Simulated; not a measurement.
# Cs6Na3V3Cl18, LDA: a self-consistent calculation at fixed positions

Program: an electronic-structure code (development build), plane waves with its own PAW datasets. The cell is a slab in vacuum. It was generated, and needn't be a real material.

## Input

Lengths are in Å, energies in eV and positions fractional. Keys for the starting density, mixing and convergence are left out.

```yaml
crystal:
  lattice:
    - [10.282484, 0.0, 0.0]
    - [-0.259902, -7.216214, 0.0]
    - [0.0, 0.0, 26.52369893]
  atoms:
    - { symbol: Cs, position: [0.360587, 0.605974, 0.32062941] }
    - { symbol: Cs, position: [0.854955, 0.104552, 0.46263169] }
    - { symbol: Cs, position: [0.354423, 0.623314, 0.59742671] }
    - { symbol: Cs, position: [0.870907, 0.619231, 0.32046812] }
    - { symbol: Cs, position: [0.360911, 0.115354, 0.46156338] }
    - { symbol: Cs, position: [0.859533, 0.629554, 0.60246745] }
    - { symbol: Na, position: [0.60788, 0.111202, 0.33148471] }
    - { symbol: Na, position: [0.107794, 0.612199, 0.46440134] }
    - { symbol: Na, position: [0.590599, 0.10446, 0.59882485] }
    - { symbol: V, position: [0.112357, 0.130458, 0.32429194], spin: 2.0 }
    - { symbol: V, position: [0.610322, 0.616432, 0.46332669], spin: 2.0 }
    - { symbol: V, position: [0.087223, 0.102254, 0.59926523], spin: 2.0 }
    - { symbol: Cl, position: [0.880503, 0.114614, 0.32469154] }
    - { symbol: Cl, position: [0.375244, 0.62442, 0.46065545] }
    - { symbol: Cl, position: [0.859599, 0.119858, 0.59975725] }
    - { symbol: Cl, position: [0.600321, 0.379584, 0.39886273] }
    - { symbol: Cl, position: [0.104552, 0.890734, 0.53579891] }
    - { symbol: Cl, position: [0.604939, 0.381375, 0.67953188] }
    - { symbol: Cl, position: [0.342711, 0.109346, 0.32357701] }
    - { symbol: Cl, position: [0.832769, 0.610816, 0.46207171] }
    - { symbol: Cl, position: [0.332758, 0.117408, 0.6058663] }
    - { symbol: Cl, position: [0.110464, 0.333249, 0.38595146] }
    - { symbol: Cl, position: [0.597567, 0.847941, 0.52652932] }
    - { symbol: Cl, position: [0.099595, 0.344615, 0.66683173] }
    - { symbol: Cl, position: [0.113901, 0.883701, 0.38439656] }
    - { symbol: Cl, position: [0.600633, 0.372412, 0.52205854] }
    - { symbol: Cl, position: [0.109059, 0.875616, 0.66564109] }
    - { symbol: Cl, position: [0.6068, 0.865018, 0.39937469] }
    - { symbol: Cl, position: [0.10462, 0.347075, 0.53240641] }
    - { symbol: Cl, position: [0.597613, 0.847103, 0.67342102] }
kpoints:
  mp_grid: { grid: [2, 3, 1], shift: [0.0, 0.5, 0.0] }
magnetization:
  spin_polarized: true
scf:
  occupations: { method: fermi_dirac }
hamiltonian:
  pseudopotentials: { kind: paw }
  xc: lda
efield:
  axis: 3
  dipole_correction: true
basis:
  ecutwfc: 420
```

## Result

- Free energy: -64845.2464 eV per cell, -2161.5082 eV per atom (its zero depends on the PAW datasets)
- Energy extrapolated to zero smearing: -64844.9525 eV per cell
- Valence electrons: 246
- k-points at the start of the run: 4
- Spin: collinear

Electrons near each atom are the smooth valence density's integral over a sphere (radii in Å: Cs 1.40, Na 1.40, V 1.40, Cl 1.28). The spheres may overlap, only waves up to 11 Å⁻¹ are summed, and the values aren't ionic charges. The spin moments are the program's own, from other spheres that don't overlap.

| Atom | Electrons | Spin moment, μB |
|---|---|---|
| Cs 1 | 6.66 | 0.01 |
| Cs 2 | 6.67 | 0.00 |
| Cs 3 | 6.66 | 0.00 |
| Cs 4 | 6.66 | 0.01 |
| Cs 5 | 6.67 | 0.00 |
| Cs 6 | 6.66 | 0.00 |
| Na 7 | 8.30 | 0.00 |
| Na 8 | 8.27 | 0.00 |
| Na 9 | 8.31 | 0.00 |
| V 10 | 12.23 | 2.21 |
| V 11 | 12.21 | 1.77 |
| V 12 | 11.99 | 1.19 |
| Cl 13 | 6.21 | 0.01 |
| Cl 14 | 6.21 | 0.00 |
| Cl 15 | 6.17 | -0.01 |
| Cl 16 | 6.22 | 0.00 |
| Cl 17 | 6.23 | 0.00 |
| Cl 18 | 5.97 | -0.36 |
| Cl 19 | 6.22 | 0.01 |
| Cl 20 | 6.23 | 0.01 |
| Cl 21 | 6.15 | -0.02 |
| Cl 22 | 6.27 | 0.01 |
| Cl 23 | 6.21 | 0.00 |
| Cl 24 | 6.07 | -0.06 |
| Cl 25 | 6.21 | 0.01 |
| Cl 26 | 6.21 | 0.00 |
| Cl 27 | 6.09 | -0.04 |
| Cl 28 | 6.22 | 0.00 |
| Cl 29 | 6.19 | -0.01 |
| Cl 30 | 6.01 | -0.28 |

Long-wave Fourier components of the smooth valence density, as the integral over the cell of the density times exp(-iG·r), in electrons:

| h k l | d, Å | Re | Im |
|---|---|---|---|
| 0 0 1 | 26.524 | -181 | -16.2 |
| 0 0 2 | 13.262 | 47.3 | 10.0 |
| 1 0 0 | 10.276 | 3.28 | -3.99 |
| 1 0 1 | 9.582 | -1.94 | 0.00 |
| 1 0 -1 | 9.582 | 1.89 | 1.48 |
| 0 0 3 | 8.841 | 41.7 | 10.6 |
| 1 0 2 | 8.123 | -8.78 | 1.06 |
| 1 0 -2 | 8.123 | -4.74 | 10.7 |
| 0 1 0 | 7.216 | 16.7 | -12.2 |
| 0 1 1 | 6.963 | -10.1 | 3.04 |
| 0 1 -1 | 6.963 | -4.02 | 3.64 |
| 1 0 3 | 6.702 | 20.1 | 3.32 |
| 1 0 -3 | 6.702 | 2.05 | -22.8 |
| 0 0 4 | 6.631 | -37.3 | -17.0 |

This state isn't known to be the ground state.
